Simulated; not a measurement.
# Nb2Br8, revPBE: a self-consistent calculation at fixed positions

Program: an electronic-structure code (development build), plane waves with its own PAW datasets. The cell matches entry 7702079 of the Crystallography Open Database, at 1.035 times its volume per atom.

## Input

Lengths are in Å, energies in eV and positions fractional. Keys for the starting density, mixing and convergence are left out.

```yaml
crystal:
  lattice:
    - [0.0, 7.265086, 0.0]
    - [4.172936, -3.632543, 4.73186]
    - [4.538471, 3.632543, -4.73186]
  atoms:
    - { symbol: Nb, position: [0.2168, 0.0, 0.0] }
    - { symbol: Nb, position: [0.7832, 0.0, 0.0] }
    - { symbol: Br, position: [0.2175, 0.2574, 0.8224] }
    - { symbol: Br, position: [0.7825, 0.7426, 0.1776] }
    - { symbol: Br, position: [0.29182, 0.74746, 0.69362] }
    - { symbol: Br, position: [0.23798, 0.25254, 0.30638] }
    - { symbol: Br, position: [0.70818, 0.25254, 0.30638] }
    - { symbol: Br, position: [0.76202, 0.74746, 0.69362] }
    - { symbol: Br, position: [0.6951, 0.2212, 0.831] }
    - { symbol: Br, position: [0.3049, 0.7788, 0.169] }
kpoints:
  mp_grid: { grid: [3, 3, 3], shift: [0.0, 0.0, 0.0] }
magnetization:
  spin_polarized: false
scf:
  occupations: { method: methfessel_paxton, width: 0.1947 }
  lower_state_search: "off"
hamiltonian:
  pseudopotentials: { kind: paw }
  xc: revpbe
basis:
  ecutwfc: 420
```

## Result

- Free energy: -31424.4498 eV per cell, -3142.4450 eV per atom (its zero depends on the PAW datasets)
- Energy extrapolated to zero smearing: -31424.4502 eV per cell
- Valence electrons: 82
- k-points at the start of the run: 10
- Spin: not polarised

Electrons near each atom are the smooth valence density's integral over a sphere (radii in Å: Nb 1.40, Br 1.40). The spheres may overlap, only waves up to 11 Å⁻¹ are summed, and the values aren't ionic charges.

| Atom | Electrons |
|---|---|
| Nb 1 | 11.17 |
| Nb 2 | 11.17 |
| Br 3 | 6.11 |
| Br 4 | 6.11 |
| Br 5 | 6.09 |
| Br 6 | 6.09 |
| Br 7 | 6.09 |
| Br 8 | 6.09 |
| Br 9 | 6.08 |
| Br 10 | 6.08 |

Long-wave Fourier components of the smooth valence density, as its integral over the cell times exp(-iG·r), in electrons:

| h k l | d, Å | Re | Im |
|---|---|---|---|
| 0 0 1 | 6.534 | 24.6 | 0.00 |
| 0 1 0 | 6.287 | 22.9 | 0.00 |
| 1 0 0 | 5.763 | 0.85 | 0.00 |
| 1 -1 1 | 5.763 | 0.85 | 0.00 |
| 1 0 1 | 5.578 | 4.29 | 0.00 |
| 1 -1 0 | 5.578 | 4.29 | 0.00 |
| 0 1 -1 | 4.732 | 21.1 | 0.00 |
| 0 1 1 | 4.353 | 17.4 | 0.00 |
| 1 0 -1 | 3.653 | 3.13 | 0.00 |
| 1 -1 2 | 3.653 | 3.13 | 0.00 |
| 2 -1 1 | 3.632 | -14.1 | 0.00 |
| 1 1 0 | 3.565 | 2.24 | 0.00 |
| 1 -2 1 | 3.565 | 2.24 | 0.00 |
| 1 -1 -1 | 3.513 | 4.58 | 0.00 |

This state isn't known to be the ground state.
